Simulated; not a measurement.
# CuKNa2ON, r2SCAN: a self-consistent calculation at fixed positions

Program: an electronic-structure code (development build), plane waves with its own PAW datasets. The cell is a crystal's, with a point defect. It was generated, and needn't be a real material.

## Input

Lengths are in Å, energies in eV and positions fractional. Keys for the starting density, mixing and convergence are left out.

```yaml
crystal:
  lattice:
    - [0.002788, 4.278266, -0.006384]
    - [4.343359, 0.002788, -0.034412]
    - [2.216381, 2.148561, -5.364853]
  atoms:
    - { symbol: Cu, position: [0.004916, 0.00972, 0.003722] }
    - { symbol: K, position: [0.582368, 0.587616, 0.835668] }
    - { symbol: Na, position: [0.263834, 0.733895, 0.472257] }
    - { symbol: Na, position: [0.761436, 0.29479, 0.442802] }
    - { symbol: O, position: [0.824321, 0.83764, 0.329143] }
    - { symbol: "N", position: [0.183192, 0.158887, 0.672028] }
kpoints:
  mp_grid: { grid: [5, 5, 4], shift: [0.5, 0.5, 0.5] }
magnetization:
  spin_polarized: false
scf:
  occupations: { method: gaussian, width: 0.0199 }
  lower_state_search: "off"
hamiltonian:
  pseudopotentials: { kind: paw }
  xc: r2scan
basis:
  ecutwfc: 500
```

## Result

- Free energy: -12104.3421 eV per cell, -2017.3904 eV per atom (its zero depends on the PAW datasets)
- Energy extrapolated to zero smearing: -12104.3408 eV per cell
- Valence electrons: 57
- k-points at the start of the run: 50
- Spin: not polarised

Electrons near each atom are the smooth valence density's integral over a sphere (radii in Å: Cu 1.40, K 1.40, Na 1.40, O 0.95, N 1.02). The spheres may overlap, only waves up to 11 Å⁻¹ are summed, and the values aren't ionic charges.

| Atom | Electrons |
|---|---|
| Cu 1 | 19.50 |
| K 2 | 7.90 |
| Na 3 | 8.54 |
| Na 4 | 8.54 |
| O 5 | 5.71 |
| N 6 | 4.73 |

Long-wave Fourier components of the smooth valence density, as its integral over the cell times exp(-iG·r), in electrons:

| h k l | d, Å | Re | Im |
|---|---|---|---|
| 0 0 1 | 5.344 | 0.70 | 0.78 |
| 0 1 1 | 4.046 | 16.8 | -4.90 |
| 0 1 0 | 4.001 | 13.1 | 3.46 |
| 1 0 1 | 3.976 | 17.8 | -4.65 |
| 1 0 0 | 3.968 | 14.7 | 3.42 |
| 1 1 1 | 3.050 | 14.4 | -3.22 |
| 1 -1 0 | 3.046 | 14.6 | 0.31 |
| 0 1 2 | 2.776 | 6.01 | -6.27 |
| 1 0 2 | 2.742 | 4.12 | -6.71 |
| 1 0 -1 | 2.734 | 5.31 | 4.97 |
| 0 1 -1 | 2.733 | 9.85 | 2.80 |
| 0 0 2 | 2.672 | 18.5 | 10.8 |
| 1 1 2 | 2.664 | 24.8 | 5.46 |
| 1 -1 -1 | 2.657 | 24.1 | -5.20 |

This state isn't known to be the ground state.
